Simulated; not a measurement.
# BaSrHSn, PBE with spin-orbit coupling: a self-consistent calculation at fixed positions

Program: an electronic-structure code (development build), plane waves with its own PAW datasets. The cell is a known structure type with other elements put in, at an estimated volume. It was generated, and needn't be a real material.

## Input

Lengths are in Å, energies in eV and positions fractional. Keys for the starting density, mixing and convergence are left out.

```yaml
crystal:
  lattice:
    - [4.843146, 0.0, 0.0]
    - [-2.421573, 4.194288, 0.0]
    - [0.0, 0.0, 5.628205]
  atoms:
    - { symbol: Ba, position: [0.0, 0.0, 0.0] }
    - { symbol: Sr, position: [0.6667, 0.3333, 0.5509] }
    - { symbol: H, position: [0.6667, 0.3333, 0.8737] }
    - { symbol: Sn, position: [0.3333, 0.6667, 0.4424] }
kpoints:
  mp_grid: { grid: [4, 4, 3], shift: [0.0, 0.0, 0.5] }
magnetization:
  noncollinear: true
  spin_orbit: true
scf:
  occupations: { method: fermi_dirac }
hamiltonian:
  pseudopotentials: { kind: paw_fr }
  xc: pbe
basis:
  ecutwfc: 420
```

## Result

- Free energy: -15541.2640 eV per cell, -3885.3160 eV per atom (its zero depends on the PAW datasets)
- Energy extrapolated to zero smearing: -15541.2126 eV per cell
- Valence electrons: 35
- k-points at the start of the run: 17
- Spin: spinor wavefunctions, with every site's spin moment under 0.01 μB

Electrons near each atom are the smooth valence density's integral over a sphere (radii in Å: Ba 1.40, Sr 1.40, H 0.66, Sn 1.40). The spheres may overlap, only waves up to 11 Å⁻¹ are summed, and the values aren't ionic charges.

| Atom | Electrons |
|---|---|
| Ba 1 | 7.34 |
| Sr 2 | 8.37 |
| H 3 | 0.71 |
| Sn 4 | 12.43 |

Long-wave Fourier components of the smooth valence density, as its integral over the cell times exp(-iG·r), in electrons:

| h k l | d, Å | Re | Im |
|---|---|---|---|
| 0 0 1 | 5.628 | -10.7 | -1.08 |
| 1 0 0 | 4.194 | -3.43 | -2.71 |
| 0 1 0 | 4.194 | -3.43 | 2.71 |
| 1 -1 0 | 4.194 | -3.43 | 2.71 |
| 1 0 1 | 3.363 | 5.75 | 3.90 |
| 1 0 -1 | 3.363 | 15.1 | 3.07 |
| 0 1 1 | 3.363 | 15.1 | -3.07 |
| 0 1 -1 | 3.363 | 5.75 | -3.90 |
| 1 -1 1 | 3.363 | 15.2 | -3.07 |
| 1 -1 -1 | 3.363 | 5.76 | -3.90 |
| 0 0 2 | 2.814 | 12.3 | 3.32 |
| 1 1 0 | 2.422 | 12.8 | 0.00 |
| 1 -2 0 | 2.422 | 12.8 | 0.00 |
| 2 -1 0 | 2.422 | 12.8 | 0.00 |

This state isn't known to be the ground state.
